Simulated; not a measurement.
# Ag4Li4N4, PBE: a self-consistent calculation at fixed positions

Program: an electronic-structure code (development build), plane waves with its own PAW datasets. The cell is a known structure type with other elements put in, at an estimated volume. It was generated, and needn't be a real material.

## Input

Lengths are in Å, energies in eV and positions fractional. Keys for the starting density, mixing and convergence are left out.

```yaml
crystal:
  lattice:
    - [5.091213, 0.0, 0.0]
    - [0.0, 5.337924, 0.0]
    - [1.365376, 0.0, 5.340862]
  atoms:
    - { symbol: Ag, position: [0.68802, 0.39152, 0.392] }
    - { symbol: Ag, position: [0.81198, 0.89152, 0.108] }
    - { symbol: Ag, position: [0.31198, 0.60848, 0.608] }
    - { symbol: Ag, position: [0.18802, 0.10848, 0.892] }
    - { symbol: Li, position: [0.23485, 0.54156, 0.08928] }
    - { symbol: Li, position: [0.26515, 0.04156, 0.41072] }
    - { symbol: Li, position: [0.76515, 0.45844, 0.91072] }
    - { symbol: Li, position: [0.73485, 0.95844, 0.58928] }
    - { symbol: "N", position: [0.95138, 0.19521, 0.1993] }
    - { symbol: "N", position: [0.54862, 0.69521, 0.3007] }
    - { symbol: "N", position: [0.04862, 0.80479, 0.8007] }
    - { symbol: "N", position: [0.45138, 0.30479, 0.6993] }
kpoints:
  mp_grid: { grid: [4, 4, 4], shift: [0.0, 0.5, 0.0] }
magnetization:
  spin_polarized: false
scf:
  occupations: { method: cold, width: 0.1331 }
  lower_state_search: "off"
hamiltonian:
  pseudopotentials: { kind: paw }
  xc: pbe
basis:
  ecutwfc: 420
```

## Result

- Free energy: -32702.2579 eV per cell, -2725.1882 eV per atom (its zero depends on the PAW datasets)
- Energy extrapolated to zero smearing: -32702.2570 eV per cell
- Valence electrons: 108
- k-points at the start of the run: 20
- Spin: not polarised

Electrons near each atom are the smooth valence density's integral over a sphere (radii in Å: Ag 1.40, Li 1.40, N 1.02). The spheres may overlap, only waves up to 11 Å⁻¹ are summed, and the values aren't ionic charges.

| Atom | Electrons |
|---|---|
| Ag 1 | 19.44 |
| Ag 2 | 19.44 |
| Ag 3 | 19.44 |
| Ag 4 | 19.44 |
| Li 5 | 2.82 |
| Li 6 | 2.82 |
| Li 7 | 2.82 |
| Li 8 | 2.82 |
| N 9 | 5.21 |
| N 10 | 5.21 |
| N 11 | 5.21 |
| N 12 | 5.21 |

Long-wave Fourier components of the smooth valence density, as its integral over the cell times exp(-iG·r), in electrons:

| h k l | d, Å | Re | Im |
|---|---|---|---|
| 1 0 1 | 4.176 | 58.6 | 0.00 |
| 0 1 1 | 3.776 | 29.7 | 0.00 |
| 0 1 -1 | 3.776 | 29.7 | 0.00 |
| 1 1 0 | 3.623 | 20.9 | 0.00 |
| 1 -1 0 | 3.623 | 20.9 | 0.00 |
| 1 1 1 | 3.289 | -25.8 | 0.00 |
| 1 -1 1 | 3.289 | 25.8 | 0.00 |
| 1 0 -1 | 3.245 | -10.3 | 0.00 |
| 1 1 -1 | 2.773 | -14.9 | 0.00 |
| 1 -1 -1 | 2.773 | 14.9 | 0.00 |
| 0 0 2 | 2.670 | 2.77 | 0.00 |
| 0 2 0 | 2.669 | 5.81 | 0.00 |
| 2 0 0 | 2.466 | -27.5 | 0.00 |
| 0 1 2 | 2.388 | 20.8 | 0.00 |

This state isn't known to be the ground state.
